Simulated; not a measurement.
# Dy10Pb6, PBE: a self-consistent calculation at fixed positions

Program: an electronic-structure code (development build), plane waves with its own PAW datasets. The cell matches entry 1525043 of the Crystallography Open Database, at 1.011 times its volume per atom.

## Input

Lengths are in Å, energies in eV and positions fractional. Keys for the starting density, mixing and convergence are left out.

```yaml
crystal:
  lattice:
    - [8.98924771, 0.0, 0.0]
    - [-4.49462386, 7.78491734, 0.0]
    - [0.0, 0.0, 6.56956744]
  atoms:
    - { symbol: Dy, position: [0.244, 0.0, 0.25] }
    - { symbol: Dy, position: [0.244, 0.244, 0.75] }
    - { symbol: Dy, position: [0.0, 0.244, 0.25] }
    - { symbol: Dy, position: [0.756, 0.0, 0.75] }
    - { symbol: Dy, position: [0.756, 0.756, 0.25] }
    - { symbol: Dy, position: [0.0, 0.756, 0.75] }
    - { symbol: Pb, position: [0.6, 0.0, 0.25] }
    - { symbol: Pb, position: [0.6, 0.6, 0.75] }
    - { symbol: Pb, position: [0.0, 0.6, 0.25] }
    - { symbol: Pb, position: [0.4, 0.0, 0.75] }
    - { symbol: Pb, position: [0.4, 0.4, 0.25] }
    - { symbol: Pb, position: [0.0, 0.4, 0.75] }
    - { symbol: Dy, position: [0.3333, 0.6667, 0.0] }
    - { symbol: Dy, position: [0.6666, 0.3333, 0.5] }
    - { symbol: Dy, position: [0.6667, 0.3333, 0.0] }
    - { symbol: Dy, position: [0.3334, 0.6667, 0.5] }
kpoints:
  mp_grid: { grid: [3, 3, 3], shift: [0.0, 0.0, 0.5] }
magnetization:
  spin_polarized: false
scf:
  occupations: { method: methfessel_paxton, width: 0.2566 }
hamiltonian:
  pseudopotentials: { kind: paw }
  xc: pbe
basis:
  ecutwfc: 420
```

## Result

- Free energy: -177460.9472 eV per cell, -11091.3092 eV per atom (its zero depends on the PAW datasets)
- Energy extrapolated to zero smearing: -177460.2237 eV per cell
- Valence electrons: 284
- k-points at the start of the run: 10
- Spin: not polarised

Electrons near each atom are the smooth valence density's integral over a sphere (radii in Å: Dy 1.40, Pb 1.40). The spheres may overlap, only waves up to 11 Å⁻¹ are summed, and the values aren't ionic charges.

| Atom | Electrons |
|---|---|
| Dy 1 | 17.86 |
| Dy 2 | 17.86 |
| Dy 3 | 17.86 |
| Dy 4 | 17.86 |
| Dy 5 | 17.86 |
| Dy 6 | 17.86 |
| Pb 7 | 12.27 |
| Pb 8 | 12.27 |
| Pb 9 | 12.27 |
| Pb 10 | 12.27 |
| Pb 11 | 12.27 |
| Pb 12 | 12.27 |
| Dy 13 | 17.96 |
| Dy 14 | 17.96 |
| Dy 15 | 17.96 |
| Dy 16 | 17.96 |

Long-wave Fourier components of the smooth valence density, as its integral over the cell times exp(-iG·r), in electrons:

| h k l | d, Å | Re | Im |
|---|---|---|---|
| 0 1 0 | 7.785 | -12.9 | 0.00 |
| 1 -1 0 | 7.785 | -12.9 | 0.00 |
| 1 0 0 | 7.785 | -12.9 | 0.00 |
| 1 -2 0 | 4.495 | 6.96 | 0.00 |
| 1 1 0 | 4.495 | 6.96 | 0.00 |
| 2 -1 0 | 4.495 | 6.96 | 0.00 |
| 0 2 0 | 3.893 | -28.5 | 0.00 |
| 2 -2 0 | 3.893 | -28.5 | 0.00 |
| 2 0 0 | 3.893 | -28.5 | 0.00 |
| 1 -2 1 | 3.709 | -16.6 | 0.00 |
| 1 -2 -1 | 3.709 | 16.6 | 0.00 |
| 1 1 1 | 3.709 | -16.6 | 0.00 |
| 1 1 -1 | 3.709 | 16.6 | 0.00 |
| 2 -1 1 | 3.709 | 16.6 | 0.00 |

This state isn't known to be the ground state.
